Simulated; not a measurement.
# Bi2Be2O6, PBE: a self-consistent calculation at fixed positions

Program: an electronic-structure code (development build), plane waves with its own PAW datasets. The cell is a known structure type with other elements put in, then strained and with its atoms displaced. It was generated, and needn't be a real material.

## Input

Lengths are in Å, energies in eV and positions fractional. Keys for the starting density, mixing and convergence are left out.

```yaml
crystal:
  lattice:
    - [5.40121, 0.045874, -0.035561]
    - [0.045874, 5.530018, 0.010546]
    - [-0.025202, 0.007474, 3.879004]
  atoms:
    - { symbol: Bi, position: [0.9916, 0.994046, 0.011391] }
    - { symbol: Bi, position: [0.505013, 0.508047, 0.99357] }
    - { symbol: Be, position: [0.004758, 0.508523, 0.49505] }
    - { symbol: Be, position: [0.488754, 9.0e-06, 0.495974] }
    - { symbol: O, position: [0.01439, 0.996072, 0.51452] }
    - { symbol: O, position: [0.505432, 0.495936, 0.492196] }
    - { symbol: O, position: [0.272257, 0.772599, 0.988333] }
    - { symbol: O, position: [0.22859, 0.273155, 0.012765] }
    - { symbol: O, position: [0.733857, 0.225314, 0.970238] }
    - { symbol: O, position: [0.763236, 0.71746, 0.000731] }
kpoints:
  mp_grid: { grid: [4, 3, 5], shift: [0.5, 0.0, 0.5] }
magnetization:
  spin_polarized: false
scf:
  occupations: { method: fermi_dirac, width: 0.0491 }
  lower_state_search: "off"
hamiltonian:
  pseudopotentials: { kind: paw }
  xc: pbe
basis:
  ecutwfc: 420
```

## Result

- Free energy: -28364.6625 eV per cell, -2836.4663 eV per atom (its zero depends on the PAW datasets)
- Energy extrapolated to zero smearing: -28364.6498 eV per cell
- Valence electrons: 70
- k-points at the start of the run: 30
- Spin: not polarised

Electrons near each atom are the smooth valence density's integral over a sphere (radii in Å: Bi 1.40, Be 1.31, O 0.95). The spheres may overlap, only waves up to 11 Å⁻¹ are summed, and the values aren't ionic charges.

| Atom | Electrons |
|---|---|
| Bi 1 | 14.07 |
| Bi 2 | 14.24 |
| Be 3 | 0.96 |
| Be 4 | 0.97 |
| O 5 | 5.83 |
| O 6 | 5.84 |
| O 7 | 5.87 |
| O 8 | 5.76 |
| O 9 | 5.86 |
| O 10 | 5.91 |

Long-wave Fourier components of the smooth valence density, as its integral over the cell times exp(-iG·r), in electrons:

| h k l | d, Å | Re | Im |
|---|---|---|---|
| 0 1 0 | 5.529 | -0.28 | 1.02 |
| 1 0 0 | 5.400 | -0.17 | 0.60 |
| 1 1 0 | 3.896 | 27.9 | -0.96 |
| 0 0 1 | 3.879 | 28.1 | 0.76 |
| 1 -1 0 | 3.831 | 27.6 | -0.38 |
| 0 1 1 | 3.181 | -0.09 | 0.69 |
| 1 0 -1 | 3.170 | 0.74 | 1.41 |
| 0 1 -1 | 3.169 | -0.42 | 0.77 |
| 1 0 1 | 3.131 | -0.89 | 0.53 |
| 0 2 0 | 2.765 | 6.95 | -0.35 |
| 1 1 -1 | 2.758 | 5.72 | -1.61 |
| 1 -1 -1 | 2.742 | 5.69 | 2.65 |
| 1 1 1 | 2.740 | 5.61 | 1.18 |
| 1 -1 1 | 2.709 | 5.71 | -0.32 |

This state isn't known to be the ground state.
